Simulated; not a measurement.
# SnSrY2S4, PBE: a self-consistent calculation at fixed positions

Program: an electronic-structure code (development build), plane waves with its own PAW datasets. The cell is a known structure type with other elements put in, at an estimated volume. It was generated, and needn't be a real material.

## Input

Lengths are in Å, energies in eV and positions fractional. Keys for the starting density, mixing and convergence are left out.

```yaml
crystal:
  lattice:
    - [-3.512117, 3.512117, 4.176144]
    - [3.512117, -3.512117, 4.176144]
    - [3.512117, 3.512117, -4.176144]
  atoms:
    - { symbol: Sn, position: [0.0, 0.0, 0.0] }
    - { symbol: Sr, position: [0.5, 0.5, 0.0] }
    - { symbol: "Y", position: [0.25, 0.75, 0.5] }
    - { symbol: "Y", position: [0.75, 0.25, 0.5] }
    - { symbol: S, position: [0.03526, 0.03526, 0.4132] }
    - { symbol: S, position: [0.96474, 0.37794, 0.0] }
    - { symbol: S, position: [0.62206, 0.62206, 0.5868] }
    - { symbol: S, position: [0.37794, 0.96474, 0.0] }
kpoints:
  mp_grid: { grid: [4, 4, 4], shift: [0.5, 0.5, 0.5] }
magnetization:
  spin_polarized: false
scf:
  occupations: { method: fermi_dirac }
  lower_state_search: "off"
hamiltonian:
  pseudopotentials: { kind: paw }
  xc: pbe
basis:
  ecutwfc: 420
```

## Result

- Free energy: -20883.1783 eV per cell, -2610.3973 eV per atom (its zero depends on the PAW datasets)
- Energy extrapolated to zero smearing: -20883.1207 eV per cell
- Valence electrons: 70
- k-points at the start of the run: 11
- Spin: not polarised

Electrons near each atom are the smooth valence density's integral over a sphere (radii in Å: Sn 1.40, Sr 1.40, Y 1.40, S 1.32). The spheres may overlap, only waves up to 11 Å⁻¹ are summed, and the values aren't ionic charges.

| Atom | Electrons |
|---|---|
| Sn 1 | 12.36 |
| Sr 2 | 7.97 |
| Y 3 | 8.99 |
| Y 4 | 8.99 |
| S 5 | 5.46 |
| S 6 | 5.46 |
| S 7 | 5.46 |
| S 8 | 5.46 |

Long-wave Fourier components of the smooth valence density, as its integral over the cell times exp(-iG·r), in electrons:

| h k l | d, Å | Re | Im |
|---|---|---|---|
| 0 1 0 | 5.376 | 6.45 | 0.00 |
| 0 1 -1 | 5.376 | 6.45 | 0.00 |
| 1 0 0 | 5.376 | 6.45 | 0.00 |
| 1 0 -1 | 5.376 | 6.45 | 0.00 |
| 0 0 1 | 4.967 | 3.41 | 0.00 |
| 1 -1 0 | 4.967 | 3.41 | 0.00 |
| 1 1 -1 | 4.176 | -6.60 | 0.00 |
| 1 -1 1 | 3.512 | 15.4 | 0.00 |
| 1 -1 -1 | 3.512 | 15.4 | 0.00 |
| 0 2 -1 | 3.196 | 24.2 | 9.24 |
| 1 1 0 | 3.196 | 24.2 | -9.24 |
| 1 1 -2 | 3.196 | 24.2 | -9.24 |
| 2 0 -1 | 3.196 | 24.2 | 9.24 |
| 0 1 1 | 2.940 | 2.40 | -4.56 |

This state isn't known to be the ground state.
